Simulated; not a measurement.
# AuAl2, PBE0: a self-consistent calculation at fixed positions

Program: an electronic-structure code (development build), plane waves with its own PAW datasets. The cell matches entry 9008999 of the Crystallography Open Database, at 1.001 times its volume per atom.

## Input

Lengths are in Å, energies in eV and positions fractional. Keys for the starting density, mixing and convergence are left out.

```yaml
crystal:
  lattice:
    - [0.0, 3.00096, 3.00096]
    - [3.00096, 0.0, 3.00096]
    - [3.00096, 3.00096, 0.0]
  atoms:
    - { symbol: Au, position: [0.0, 0.0, 0.0] }
    - { symbol: Al, position: [0.25, 0.25, 0.25] }
    - { symbol: Al, position: [0.75, 0.75, 0.75] }
kpoints:
  mp_grid: { grid: [3, 3, 3], shift: [0, 0, 0] }
magnetization:
  spin_polarized: false
scf:
  occupations: { method: cold, width: 0.0279 }
hamiltonian:
  pseudopotentials: { kind: paw }
  xc: pbe0
basis:
  ecutwfc: 420
```

## Result

The hybrid ran on the mesh above. Its free energy and density were then corrected to a 5×5×5 mesh, by adding the change that a PBE run showed between the two meshes.

- Free energy: -14226.7592 eV per cell, -4742.2531 eV per atom (its zero depends on the PAW datasets)
- Valence electrons: 25
- k-points at the start of the run: 4
- Spin: not polarised

Electrons near each atom are the smooth valence density's integral over a sphere (radii in Å: Au 1.40, Al 1.40). The spheres may overlap, only waves up to 11 Å⁻¹ are summed, and the values aren't ionic charges.

| Atom | Electrons |
|---|---|
| Au 1 | 18.24 |
| Al 2 | 2.19 |
| Al 3 | 2.19 |

Long-wave Fourier components of the smooth valence density, as its integral over the cell times exp(-iG·r), in electrons:

| h k l | d, Å | Re | Im |
|---|---|---|---|
| 0 1 0 | 3.465 | 13.1 | 0.00 |
| 1 0 0 | 3.465 | 13.1 | 0.00 |
| 1 1 1 | 3.465 | 13.1 | 0.00 |
| 0 0 1 | 3.465 | 13.1 | 0.00 |
| 0 1 1 | 3.001 | 10.8 | 0.00 |
| 1 0 1 | 3.001 | 10.8 | 0.00 |
| 1 1 0 | 3.001 | 10.8 | 0.00 |
| 0 1 -1 | 2.122 | 7.43 | 0.00 |
| 1 0 -1 | 2.122 | 7.43 | 0.00 |
| 1 1 2 | 2.122 | 7.43 | 0.00 |
| 1 2 1 | 2.122 | 7.43 | 0.00 |
| 1 -1 0 | 2.122 | 7.43 | 0.00 |
| 2 1 1 | 2.122 | 7.43 | 0.00 |
| 0 1 2 | 1.810 | 5.70 | 0.00 |

A later search on this cell and these settings reached a state 33 meV per atom lower, so the state above isn't the ground state.
